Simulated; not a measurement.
# Yb3Sn3Ni3, a composed functional: a self-consistent calculation at fixed positions

Program: an electronic-structure code (development build), plane waves with its own PAW datasets. The cell is a known structure type with other elements put in, then strained and with its atoms displaced. It was generated, and needn't be a real material.

## Input

Lengths are in Å, energies in eV and positions fractional. Keys for the starting density, mixing and convergence are left out.

```yaml
crystal:
  lattice:
    - [3.743748, 6.57922, 0.007278]
    - [-3.848859, 6.639906, 0.010045]
    - [-0.001346, 0.004867, 3.638227]
  atoms:
    - { symbol: Yb, position: [0.403173, 0.597479, 0.990558] }
    - { symbol: Yb, position: [0.598639, 0.988204, 0.020785] }
    - { symbol: Yb, position: [0.007865, 0.390607, 0.976931] }
    - { symbol: Sn, position: [0.761889, 0.255535, 0.457655] }
    - { symbol: Sn, position: [0.256496, 0.999747, 0.51108] }
    - { symbol: Sn, position: [0.999408, 0.713562, 0.501244] }
    - { symbol: Ni, position: [0.335244, 0.330353, 0.48229] }
    - { symbol: Ni, position: [0.678926, 0.659536, 0.519951] }
    - { symbol: Ni, position: [0.982044, 0.001418, 0.032776] }
kpoints:
  mp_grid: { grid: [3, 3, 5], shift: [0.5, 0.0, 0.5] }
magnetization:
  spin_polarized: false
scf:
  occupations: { method: methfessel_paxton, width: 0.0382 }
  lower_state_search: standard
hamiltonian:
  pseudopotentials: { kind: paw }
  xc: { exchange: r2scan, correlation: pbesol }
basis:
  ecutwfc: 500
```

## Result

- Free energy: -77148.3216 eV per cell, -8572.0357 eV per atom (its zero depends on the PAW datasets)
- Energy extrapolated to zero smearing: -77148.3206 eV per cell
- Valence electrons: 168
- k-points at the start of the run: 23
- Spin: not polarised

Electrons near each atom are the smooth valence density's integral over a sphere (radii in Å: Yb 1.40, Sn 1.40, Ni 1.38). The spheres may overlap, only waves up to 11 Å⁻¹ are summed, and the values aren't ionic charges.

| Atom | Electrons |
|---|---|
| Yb 1 | 22.06 |
| Yb 2 | 22.07 |
| Yb 3 | 22.14 |
| Sn 4 | 12.41 |
| Sn 5 | 12.35 |
| Sn 6 | 12.37 |
| Ni 7 | 17.53 |
| Ni 8 | 17.59 |
| Ni 9 | 17.75 |

Long-wave Fourier components of the smooth valence density, as its integral over the cell times exp(-iG·r), in electrons:

| h k l | d, Å | Re | Im |
|---|---|---|---|
| 0 1 0 | 6.629 | -4.29 | -0.69 |
| 1 1 0 | 6.609 | -6.15 | -1.44 |
| 1 0 0 | 6.538 | -0.31 | 1.77 |
| 1 2 0 | 3.837 | 7.45 | 15.4 |
| 1 -1 0 | 3.796 | 11.0 | 22.4 |
| 2 1 0 | 3.785 | 11.2 | -16.5 |
| 0 0 1 | 3.638 | 11.0 | -3.28 |
| 0 2 0 | 3.314 | 19.1 | -1.14 |
| 2 2 0 | 3.304 | 22.9 | -0.81 |
| 2 0 0 | 3.269 | 18.2 | 4.88 |
| 0 1 1 | 3.192 | 7.64 | -6.80 |
| 1 1 1 | 3.191 | 17.4 | -3.41 |
| 0 1 -1 | 3.187 | 15.8 | 7.96 |
| 1 1 -1 | 3.184 | 5.26 | 5.39 |

This state isn't known to be the ground state.
